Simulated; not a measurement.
# Yb2Cu2Si2, r2SCAN with spin-orbit coupling: a self-consistent calculation at fixed positions

Program: an electronic-structure code (development build), plane waves with its own PAW datasets. The cell matches entry 1542221 of the Crystallography Open Database, at 0.984 times its volume per atom.

## Input

Lengths are in Å, energies in eV and positions fractional. Keys for the starting density, mixing and convergence are left out.

```yaml
crystal:
  lattice:
    - [2.05377, 3.55723, 0.0]
    - [-2.05377, 3.55723, 0.0]
    - [0.0, 0.0, 7.111118]
  atoms:
    - { symbol: Yb, position: [0.0, 0.0, 0.0] }
    - { symbol: Yb, position: [0.0, 0.0, 0.5] }
    - { symbol: Cu, position: [0.3333, 0.3334, 0.25] }
    - { symbol: Cu, position: [0.6666, 0.6667, 0.75] }
    - { symbol: Si, position: [0.3333, 0.3334, 0.75] }
    - { symbol: Si, position: [0.6666, 0.6667, 0.25] }
kpoints:
  mp_grid: { grid: [5, 5, 3], shift: [0.0, 0.0, 0.0] }
magnetization:
  noncollinear: true
  spin_orbit: true
scf:
  occupations: { method: fermi_dirac }
hamiltonian:
  pseudopotentials: { kind: paw_fr }
  xc: r2scan
basis:
  ecutwfc: 500
```

## Result

- Free energy: -42104.2801 eV per cell, -7017.3800 eV per atom (its zero depends on the PAW datasets)
- Energy extrapolated to zero smearing: -42104.0937 eV per cell
- Valence electrons: 94
- k-points at the start of the run: 18
- Spin: spinor wavefunctions, with every site's spin moment under 0.01 μB

Electrons near each atom are the smooth valence density's integral over a sphere (radii in Å: Yb 1.40, Cu 1.40, Si 1.40). The spheres may overlap, only waves up to 11 Å⁻¹ are summed, and the values aren't ionic charges.

| Atom | Electrons |
|---|---|
| Yb 1 | 22.05 |
| Yb 2 | 22.05 |
| Cu 3 | 18.87 |
| Cu 4 | 18.87 |
| Si 5 | 3.55 |
| Si 6 | 3.55 |

Long-wave Fourier components of the smooth valence density, as its integral over the cell times exp(-iG·r), in electrons:

| h k l | d, Å | Re | Im |
|---|---|---|---|
| 0 1 0 | 3.557 | 18.6 | 0.01 |
| 1 0 0 | 3.557 | 18.6 | -0.01 |
| 1 1 0 | 3.557 | 18.6 | 0.00 |
| 0 0 2 | 3.556 | 1.34 | 0.00 |
| 1 0 1 | 3.181 | -23.7 | -0.01 |
| 1 0 -1 | 3.181 | 23.7 | 0.01 |
| 0 1 1 | 3.181 | -23.7 | 0.01 |
| 0 1 -1 | 3.181 | 23.7 | -0.01 |
| 1 1 1 | 3.181 | 23.7 | 0.00 |
| 1 1 -1 | 3.181 | -23.7 | 0.00 |
| 0 1 2 | 2.515 | 43.0 | 0.00 |
| 0 1 -2 | 2.515 | 43.0 | 0.00 |
| 1 0 2 | 2.515 | 43.0 | 0.00 |
| 1 0 -2 | 2.515 | 43.0 | 0.00 |

This state isn't known to be the ground state.
